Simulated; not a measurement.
# RhF6O2, a composed functional: a self-consistent calculation at fixed positions

Program: an electronic-structure code (development build), plane waves with its own PAW datasets. The cell is strained, with displaced atoms. It was generated, and needn't be a real material.

## Input

Lengths are in Å, energies in eV and positions fractional. Keys for the starting density, mixing and convergence are left out.

```yaml
crystal:
  lattice:
    - [5.042071, 0.000173, -0.000479]
    - [1.076551, 4.979677, 0.000124]
    - [0.030192, 1.017019, 4.999405]
  atoms:
    - { symbol: Rh, position: [0.00359, 0.011582, 0.972544] }
    - { symbol: F, position: [0.101935, 0.23, 0.679369] }
    - { symbol: F, position: [0.906862, 0.758091, 0.310139] }
    - { symbol: O, position: [0.56633, 0.544353, 0.55293] }
    - { symbol: O, position: [0.467306, 0.408671, 0.454671] }
    - { symbol: F, position: [0.213727, 0.703444, 0.898753] }
    - { symbol: F, position: [0.756421, 0.30774, 0.090071] }
    - { symbol: F, position: [0.305886, 0.037629, 0.204632] }
    - { symbol: F, position: [0.692442, 0.966741, 0.772617] }
kpoints:
  mp_grid: { grid: [4, 4, 4], shift: [0.5, 0.0, 0.5] }
magnetization:
  spin_polarized: false
scf:
  occupations: { method: fermi_dirac }
  lower_state_search: "off"
hamiltonian:
  pseudopotentials: { kind: paw }
  xc: { exchange: rpw86, correlation: lda }
basis:
  ecutwfc: 420
```

## Result

- Free energy: -12593.3527 eV per cell, -1399.2614 eV per atom (its zero depends on the PAW datasets)
- Energy extrapolated to zero smearing: -12593.1212 eV per cell
- Valence electrons: 71
- k-points at the start of the run: 32
- Spin: not polarised

Electrons near each atom are the smooth valence density's integral over a sphere (radii in Å: Rh 1.40, F 0.96, O 0.95). The spheres may overlap, only waves up to 11 Å⁻¹ are summed, and the values aren't ionic charges.

| Atom | Electrons |
|---|---|
| Rh 1 | 16.89 |
| F 2 | 6.67 |
| F 3 | 6.57 |
| O 4 | 6.05 |
| O 5 | 6.05 |
| F 6 | 6.68 |
| F 7 | 6.62 |
| F 8 | 6.59 |
| F 9 | 6.61 |

Long-wave Fourier components of the smooth valence density, as its integral over the cell times exp(-iG·r), in electrons:

| h k l | d, Å | Re | Im |
|---|---|---|---|
| 0 0 1 | 4.999 | 11.9 | 2.89 |
| 1 0 0 | 4.925 | 11.7 | 0.61 |
| 0 1 0 | 4.880 | 13.9 | -2.28 |
| 1 1 0 | 3.911 | 17.1 | -0.22 |
| 0 1 1 | 3.902 | 19.8 | 2.76 |
| 1 0 -1 | 3.575 | 15.0 | -3.31 |
| 1 0 1 | 3.445 | 16.9 | 0.87 |
| 1 1 1 | 3.296 | 12.9 | 1.10 |
| 0 1 -1 | 3.189 | 15.9 | -1.88 |
| 1 -1 0 | 3.146 | 13.6 | -3.48 |
| 1 1 -1 | 2.902 | 14.0 | -3.39 |
| 1 -1 -1 | 2.866 | 10.0 | -1.25 |
| 0 0 2 | 2.500 | 2.29 | 1.25 |
| 1 -1 1 | 2.497 | -25.8 | 1.84 |

This state isn't known to be the ground state.
